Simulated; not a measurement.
# Ba2CuWO6, r2SCAN: a self-consistent calculation at fixed positions

Program: an electronic-structure code (development build), plane waves with its own PAW datasets. The cell is strained, with displaced atoms. It was generated, and needn't be a real material.

## Input

Lengths are in Å, energies in eV and positions fractional. Keys for the starting density, mixing and convergence are left out.

```yaml
crystal:
  lattice:
    - [0.130426, 5.587185, 0.00655]
    - [5.820486, 0.130426, 0.022746]
    - [2.957804, 2.853722, -4.385992]
  atoms:
    - { symbol: Ba, position: [0.692823, 0.223207, 0.536275] }
    - { symbol: Ba, position: [0.218164, 0.723725, 0.528022] }
    - { symbol: Cu, position: [0.97544, 0.001898, 0.990782] }
    - { symbol: W, position: [0.537971, 0.511435, 0.934191] }
    - { symbol: O, position: [0.211025, 0.272582, 0.01759] }
    - { symbol: O, position: [0.258974, 0.761889, 0.995292] }
    - { symbol: O, position: [0.770296, 0.725065, 0.022382] }
    - { symbol: O, position: [0.720972, 0.238074, 0.02026] }
    - { symbol: O, position: [0.26195, 0.276965, 0.434271] }
    - { symbol: O, position: [0.76411, 0.736016, 0.520274] }
kpoints:
  mp_grid: { grid: [4, 4, 4], shift: [0.5, 0.5, 0.0] }
magnetization:
  spin_polarized: false
scf:
  occupations: { method: methfessel_paxton, width: 0.0117 }
  lower_state_search: "off"
hamiltonian:
  pseudopotentials: { kind: paw }
  xc: r2scan
basis:
  ecutwfc: 500
```

## Result

- Free energy: -32374.9794 eV per cell, -3237.4979 eV per atom (its zero depends on the PAW datasets)
- Energy extrapolated to zero smearing: -32374.9794 eV per cell
- Valence electrons: 89
- k-points at the start of the run: 32
- Spin: not polarised

Electrons near each atom are the smooth valence density's integral over a sphere (radii in Å: Ba 1.40, Cu 1.40, W 1.40, O 0.95). The spheres may overlap, only waves up to 11 Å⁻¹ are summed, and the values aren't ionic charges.

| Atom | Electrons |
|---|---|
| Ba 1 | 7.37 |
| Ba 2 | 7.39 |
| Cu 3 | 18.76 |
| W 4 | 12.96 |
| O 5 | 5.64 |
| O 6 | 5.64 |
| O 7 | 5.64 |
| O 8 | 5.78 |
| O 9 | 5.60 |
| O 10 | 5.78 |

Long-wave Fourier components of the smooth valence density, as its integral over the cell times exp(-iG·r), in electrons:

| h k l | d, Å | Re | Im |
|---|---|---|---|
| 0 1 0 | 4.870 | 4.28 | 0.55 |
| 0 1 1 | 4.835 | 4.34 | -2.37 |
| 1 0 0 | 4.719 | 6.51 | 4.48 |
| 1 0 1 | 4.710 | 5.73 | 1.56 |
| 0 0 1 | 4.401 | 25.1 | 3.83 |
| 1 1 1 | 4.123 | 25.0 | 2.56 |
| 1 -1 0 | 3.938 | 24.2 | -0.58 |
| 1 1 0 | 3.019 | 18.1 | 3.90 |
| 1 1 2 | 2.998 | 18.9 | 7.51 |
| 1 -1 1 | 2.940 | 18.5 | 2.70 |
| 1 -1 -1 | 2.929 | 17.0 | 1.88 |
| 0 2 1 | 2.908 | 18.9 | 5.10 |
| 2 0 1 | 2.791 | 17.0 | 5.91 |
| 0 1 -1 | 2.628 | 11.1 | 1.17 |

This state isn't known to be the ground state.
